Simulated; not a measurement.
# Rh4B4Sm2, a composed functional: a self-consistent calculation at fixed positions

Program: an electronic-structure code (development build), plane waves with its own PAW datasets. The cell is a known structure type with other elements put in, then strained and with its atoms displaced. It was generated, and needn't be a real material.

## Input

Lengths are in Å, energies in eV and positions fractional. Keys for the starting density, mixing and convergence are left out.

```yaml
crystal:
  lattice:
    - [0.012145, 4.788773, 2.923053]
    - [-0.182615, -4.769408, 2.891916]
    - [5.40798, 0.10439, -3.068024]
  atoms:
    - { symbol: Rh, position: [0.759949, 0.502586, 0.999667] }
    - { symbol: Rh, position: [0.991491, 0.751261, 0.507764] }
    - { symbol: Rh, position: [0.262619, 0.500872, 0.99148] }
    - { symbol: Rh, position: [0.99154, 0.252621, 0.505095] }
    - { symbol: B, position: [0.682829, 0.803372, 0.249818] }
    - { symbol: B, position: [0.044124, 0.434609, 0.234167] }
    - { symbol: B, position: [0.305674, 0.223382, 0.759059] }
    - { symbol: B, position: [0.929692, 0.555965, 0.743937] }
    - { symbol: Sm, position: [0.368413, 0.119802, 0.264138] }
    - { symbol: Sm, position: [0.619658, 0.86602, 0.755628] }
kpoints:
  mp_grid: { grid: [4, 4, 4], shift: [0.5, 0.5, 0.0] }
magnetization:
  spin_polarized: false
scf:
  occupations: { method: fermi_dirac }
  lower_state_search: standard
hamiltonian:
  pseudopotentials: { kind: paw }
  xc: { exchange: r2scan, correlation: pbe }
basis:
  ecutwfc: 500
```

## Result

- Free energy: -42796.0817 eV per cell, -4279.6082 eV per atom (its zero depends on the PAW datasets)
- Energy extrapolated to zero smearing: -42795.9251 eV per cell
- Valence electrons: 112
- k-points at the start of the run: 32
- Spin: not polarised

Electrons near each atom are the smooth valence density's integral over a sphere (radii in Å: Rh 1.40, B 1.15, Sm 1.40). The spheres may overlap, only waves up to 11 Å⁻¹ are summed, and the values aren't ionic charges.

| Atom | Electrons |
|---|---|
| Rh 1 | 16.76 |
| Rh 2 | 16.67 |
| Rh 3 | 16.90 |
| Rh 4 | 16.77 |
| B 5 | 3.09 |
| B 6 | 2.82 |
| B 7 | 3.22 |
| B 8 | 3.00 |
| Sm 9 | 13.68 |
| Sm 10 | 13.69 |

Long-wave Fourier components of the smooth valence density, as its integral over the cell times exp(-iG·r), in electrons:

| h k l | d, Å | Re | Im |
|---|---|---|---|
| 0 0 1 | 5.312 | -0.41 | 2.05 |
| 1 -1 0 | 4.776 | 0.93 | 0.21 |
| 0 1 -1 | 4.612 | -13.5 | 3.02 |
| 1 0 -1 | 4.561 | -13.7 | -1.02 |
| 1 0 0 | 4.460 | 13.0 | 1.14 |
| 0 1 0 | 4.363 | -13.9 | 0.82 |
| 1 -1 1 | 3.628 | -15.7 | 1.93 |
| 1 -1 -1 | 3.479 | 16.1 | 0.75 |
| 0 1 -2 | 2.983 | -32.6 | -1.01 |
| 1 0 -2 | 2.927 | 29.2 | 5.01 |
| 1 1 -1 | 2.904 | 1.46 | 0.00 |
| 1 0 1 | 2.847 | -30.1 | -0.10 |
| 0 1 1 | 2.785 | -30.6 | -0.49 |
| 1 -2 1 | 2.735 | 5.31 | 1.59 |

This state isn't known to be the ground state.
